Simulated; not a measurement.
# CdSe, a composed functional: a self-consistent calculation at fixed positions

Program: an electronic-structure code (development build), plane waves with its own PAW datasets. The cell is a known structure type with other elements put in, at an estimated volume. It was generated, and needn't be a real material.

## Input

Lengths are in Å, energies in eV and positions fractional. Keys for the starting density, mixing and convergence are left out.

```yaml
crystal:
  lattice:
    - [0.0, 3.049017, 3.049017]
    - [3.049017, 0.0, 3.049017]
    - [3.049017, 3.049017, 0.0]
  atoms:
    - { symbol: Cd, position: [0.0, 0.0, 0.0] }
    - { symbol: Se, position: [0.25, 0.25, 0.25] }
kpoints:
  mp_grid: { grid: [5, 5, 5], shift: [0.0, 0.0, 0.0] }
magnetization:
  spin_polarized: false
scf:
  occupations: { method: fermi_dirac }
  lower_state_search: "off"
hamiltonian:
  pseudopotentials: { kind: paw }
  xc: { exchange: { b88: 0.3, slater: 0.7 }, correlation: pbesol }
basis:
  ecutwfc: 420
```

## Result

- Free energy: -13528.4694 eV per cell, -6764.2347 eV per atom (its zero depends on the PAW datasets)
- Energy extrapolated to zero smearing: -13528.4676 eV per cell
- Valence electrons: 36
- k-points at the start of the run: 10
- Spin: not polarised

Electrons near each atom are the smooth valence density's integral over a sphere (radii in Å: Cd 1.40, Se 1.40). The spheres may overlap, only waves up to 11 Å⁻¹ are summed, and the values aren't ionic charges.

| Atom | Electrons |
|---|---|
| Cd 1 | 18.78 |
| Se 2 | 15.01 |

Long-wave Fourier components of the smooth valence density, as its integral over the cell times exp(-iG·r), in electrons:

| h k l | d, Å | Re | Im |
|---|---|---|---|
| 0 0 1 | 3.521 | 14.7 | -12.0 |
| 0 1 0 | 3.521 | 14.7 | -12.0 |
| 1 0 0 | 3.521 | 14.7 | -12.0 |
| 1 1 1 | 3.521 | 14.7 | 12.0 |
| 0 1 1 | 3.049 | 2.59 | 0.00 |
| 1 0 1 | 3.049 | 2.59 | 0.00 |
| 1 1 0 | 3.049 | 2.59 | 0.00 |
| 0 1 -1 | 2.156 | 18.4 | 0.00 |
| 1 0 -1 | 2.156 | 18.4 | 0.00 |
| 1 1 2 | 2.156 | 18.4 | 0.00 |
| 1 2 1 | 2.156 | 18.4 | 0.00 |
| 1 -1 0 | 2.156 | 18.4 | 0.00 |
| 2 1 1 | 2.156 | 18.4 | 0.00 |
| 0 1 2 | 1.839 | 8.24 | 7.09 |

This state isn't known to be the ground state.
